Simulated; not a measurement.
# Pr4PbZn10, a composed functional: a self-consistent calculation at fixed positions

Program: an electronic-structure code (development build), plane waves with its own PAW datasets. The cell is a crystal's, with a point defect. It was generated, and needn't be a real material.

## Input

Lengths are in Å, energies in eV and positions fractional. Keys for the starting density, mixing and convergence are left out.

```yaml
crystal:
  lattice:
    - [4.398721, 0.016367, 0.053193]
    - [2.168868, -8.415264, 0.0279]
    - [-0.10873, 0.001431, -9.031651]
  atoms:
    - { symbol: Pr, position: [0.79544, 0.411911, 0.750617] }
    - { symbol: Pr, position: [0.207659, 0.588104, 0.249652] }
    - { symbol: Pr, position: [0.983628, 0.00116, 0.002827] }
    - { symbol: Pr, position: [0.969084, 0.9938, 0.511693] }
    - { symbol: Pb, position: [0.436912, 0.104016, 0.766575] }
    - { symbol: Zn, position: [0.191026, 0.628927, 0.891625] }
    - { symbol: Zn, position: [0.813885, 0.369723, 0.388207] }
    - { symbol: Zn, position: [0.810613, 0.37618, 0.11446] }
    - { symbol: Zn, position: [0.195838, 0.629878, 0.611503] }
    - { symbol: Zn, position: [0.332224, 0.31658, 0.985703] }
    - { symbol: Zn, position: [0.652407, 0.681831, 0.484678] }
    - { symbol: Zn, position: [0.649441, 0.67908, 0.018656] }
    - { symbol: Zn, position: [0.356126, 0.313286, 0.510164] }
    - { symbol: Zn, position: [0.617486, 0.778422, 0.75086] }
    - { symbol: Zn, position: [0.382611, 0.218398, 0.252964] }
kpoints:
  mp_grid: { grid: [4, 2, 2], shift: [0.0, 0.0, 0.0] }
magnetization:
  spin_polarized: false
scf:
  occupations: { method: methfessel_paxton, width: 0.1129 }
  lower_state_search: "off"
hamiltonian:
  pseudopotentials: { kind: paw }
  xc: { exchange: { rpbe: 0.48, pbe: 0.52 }, correlation: lyp }
basis:
  ecutwfc: 420
```

## Result

- Free energy: -72849.3840 eV per cell, -4856.6256 eV per atom (its zero depends on the PAW datasets)
- Energy extrapolated to zero smearing: -72849.3763 eV per cell
- Valence electrons: 186
- k-points at the start of the run: 12
- Spin: not polarised

Electrons near each atom are the smooth valence density's integral over a sphere (radii in Å: Pr 1.40, Pb 1.40, Zn 1.40). The spheres may overlap, only waves up to 11 Å⁻¹ are summed, and the values aren't ionic charges.

| Atom | Electrons |
|---|---|
| Pr 1 | 10.49 |
| Pr 2 | 10.48 |
| Pr 3 | 10.36 |
| Pr 4 | 10.35 |
| Pb 5 | 12.31 |
| Zn 6 | 11.43 |
| Zn 7 | 11.44 |
| Zn 8 | 11.46 |
| Zn 9 | 11.43 |
| Zn 10 | 11.47 |
| Zn 11 | 11.38 |
| Zn 12 | 11.40 |
| Zn 13 | 11.42 |
| Zn 14 | 11.31 |
| Zn 15 | 11.23 |

Long-wave Fourier components of the smooth valence density, as its integral over the cell times exp(-iG·r), in electrons:

| h k l | d, Å | Re | Im |
|---|---|---|---|
| 0 0 1 | 9.030 | 1.27 | 12.5 |
| 0 1 0 | 8.423 | -32.5 | -7.42 |
| 0 1 -1 | 6.161 | 20.2 | -11.1 |
| 0 1 1 | 6.158 | -19.7 | 9.87 |
| 0 0 2 | 4.515 | 16.0 | 1.09 |
| 1 0 0 | 4.263 | -11.5 | -1.97 |
| 1 1 0 | 4.247 | -8.82 | 3.89 |
| 0 2 0 | 4.212 | -20.0 | -10.3 |
| 0 1 -2 | 3.980 | -5.27 | 5.59 |
| 0 1 2 | 3.978 | 0.06 | 6.67 |
| 1 0 -1 | 3.890 | -1.56 | 6.17 |
| 1 1 -1 | 3.879 | 0.28 | 6.37 |
| 1 0 1 | 3.821 | 2.63 | -9.80 |
| 0 2 -1 | 3.817 | -8.81 | -4.40 |

This state isn't known to be the ground state.
